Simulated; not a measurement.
# H2Y, revPBE: a self-consistent calculation at fixed positions

Program: an electronic-structure code (development build), plane waves with its own PAW datasets. The cell matches entry 1539159 of the Crystallography Open Database, at 1.022 times its volume per atom.

## Input

Lengths are in Å, energies in eV and positions fractional. Keys for the starting density, mixing and convergence are left out.

```yaml
crystal:
  lattice:
    - [0.0, 2.64181312, 2.64181312]
    - [2.64181312, 0.0, 2.64181312]
    - [2.64181312, 2.64181312, 0.0]
  atoms:
    - { symbol: H, position: [0.25, 0.25, 0.25] }
    - { symbol: H, position: [0.75, 0.75, 0.75] }
    - { symbol: "Y", position: [0.0, 0.0, 0.0] }
kpoints:
  mp_grid: { grid: [6, 6, 6], shift: [0.0, 0.0, 0.0] }
magnetization:
  spin_polarized: false
scf:
  occupations: { method: methfessel_paxton, width: 0.1524 }
hamiltonian:
  pseudopotentials: { kind: paw }
  xc: revpbe
basis:
  ecutwfc: 420
```

## Result

- Free energy: -3887.4257 eV per cell, -1295.8086 eV per atom (its zero depends on the PAW datasets)
- Energy extrapolated to zero smearing: -3887.4256 eV per cell
- Valence electrons: 13
- k-points at the start of the run: 16
- Spin: not polarised

Electrons near each atom are the smooth valence density's integral over a sphere (radii in Å: H 0.66, Y 1.40). The spheres may overlap, only waves up to 11 Å⁻¹ are summed, and the values aren't ionic charges.

| Atom | Electrons |
|---|---|
| H 1 | 0.68 |
| H 2 | 0.68 |
| Y 3 | 8.84 |

Long-wave Fourier components of the smooth valence density, as its integral over the cell times exp(-iG·r), in electrons:

| h k l | d, Å | Re | Im |
|---|---|---|---|
| 0 0 1 | 3.050 | 5.29 | 0.00 |
| 0 1 0 | 3.050 | 5.29 | 0.00 |
| 1 0 0 | 3.050 | 5.29 | 0.00 |
| 1 1 1 | 3.050 | 5.29 | 0.00 |
| 0 1 1 | 2.642 | 3.15 | 0.00 |
| 1 0 1 | 2.642 | 3.15 | 0.00 |
| 1 1 0 | 2.642 | 3.15 | 0.00 |
| 0 1 -1 | 1.868 | 3.35 | 0.00 |
| 1 0 -1 | 1.868 | 3.35 | 0.00 |
| 1 1 2 | 1.868 | 3.35 | 0.00 |
| 1 2 1 | 1.868 | 3.35 | 0.00 |
| 1 -1 0 | 1.868 | 3.35 | 0.00 |
| 2 1 1 | 1.868 | 3.35 | 0.00 |
| 0 1 2 | 1.593 | 1.57 | 0.00 |

This state isn't known to be the ground state.
